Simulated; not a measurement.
# SeYb2S2, PBE: a self-consistent calculation at fixed positions

Program: an electronic-structure code (development build), plane waves with its own PAW datasets. The cell is disordered. It was generated, and needn't be a real material.

## Input

Lengths are in Å, energies in eV and positions fractional. Keys for the starting density, mixing and convergence are left out.

```yaml
crystal:
  lattice:
    - [4.402754, 0.735462, -0.245524]
    - [0.345926, 5.028622, -0.059157]
    - [-0.26596, -0.550836, 4.890081]
  atoms:
    - { symbol: Se, position: [0.47744, 0.825885, 0.551699] }
    - { symbol: Yb, position: [0.436752, 0.424553, 0.091468] }
    - { symbol: Yb, position: [0.997918, 0.978654, 0.885943] }
    - { symbol: S, position: [0.928361, 0.679159, 0.346381] }
    - { symbol: S, position: [0.211188, 0.293023, 0.547321] }
kpoints:
  mp_grid: { grid: [4, 4, 4], shift: [0.0, 0.0, 0.0] }
magnetization:
  spin_polarized: false
scf:
  occupations: { method: fermi_dirac }
  lower_state_search: "off"
hamiltonian:
  pseudopotentials: { kind: paw }
  xc: pbe
basis:
  ecutwfc: 420
```

## Result

- Free energy: -34864.8881 eV per cell, -6972.9776 eV per atom (its zero depends on the PAW datasets)
- Energy extrapolated to zero smearing: -34864.8171 eV per cell
- Valence electrons: 76
- k-points at the start of the run: 36
- Spin: not polarised

Electrons near each atom are the smooth valence density's integral over a sphere (radii in Å: Se 1.40, Yb 1.40, S 1.32). The spheres may overlap, only waves up to 11 Å⁻¹ are summed, and the values aren't ionic charges.

| Atom | Electrons |
|---|---|
| Se 1 | 15.29 |
| Yb 2 | 22.19 |
| Yb 3 | 22.16 |
| S 4 | 5.55 |
| S 5 | 5.44 |

Long-wave Fourier components of the smooth valence density, as its integral over the cell times exp(-iG·r), in electrons:

| h k l | d, Å | Re | Im |
|---|---|---|---|
| 0 1 0 | 4.878 | 5.21 | 5.35 |
| 0 0 1 | 4.864 | 12.7 | 4.31 |
| 1 0 0 | 4.326 | -6.80 | -11.3 |
| 1 1 0 | 3.661 | 19.6 | 7.43 |
| 0 1 -1 | 3.633 | 2.41 | -37.3 |
| 1 0 -1 | 3.406 | 9.56 | -16.3 |
| 0 1 1 | 3.282 | -9.49 | 8.96 |
| 1 1 -1 | 3.181 | 19.0 | 16.9 |
| 1 0 1 | 3.083 | 6.61 | 12.1 |
| 1 -1 0 | 2.932 | 28.4 | 4.32 |
| 1 1 1 | 2.722 | 35.2 | 24.3 |
| 1 -1 -1 | 2.519 | 30.7 | -9.83 |
| 1 -1 1 | 2.503 | 23.1 | -9.16 |
| 0 2 0 | 2.439 | 14.2 | 22.7 |

This state isn't known to be the ground state.
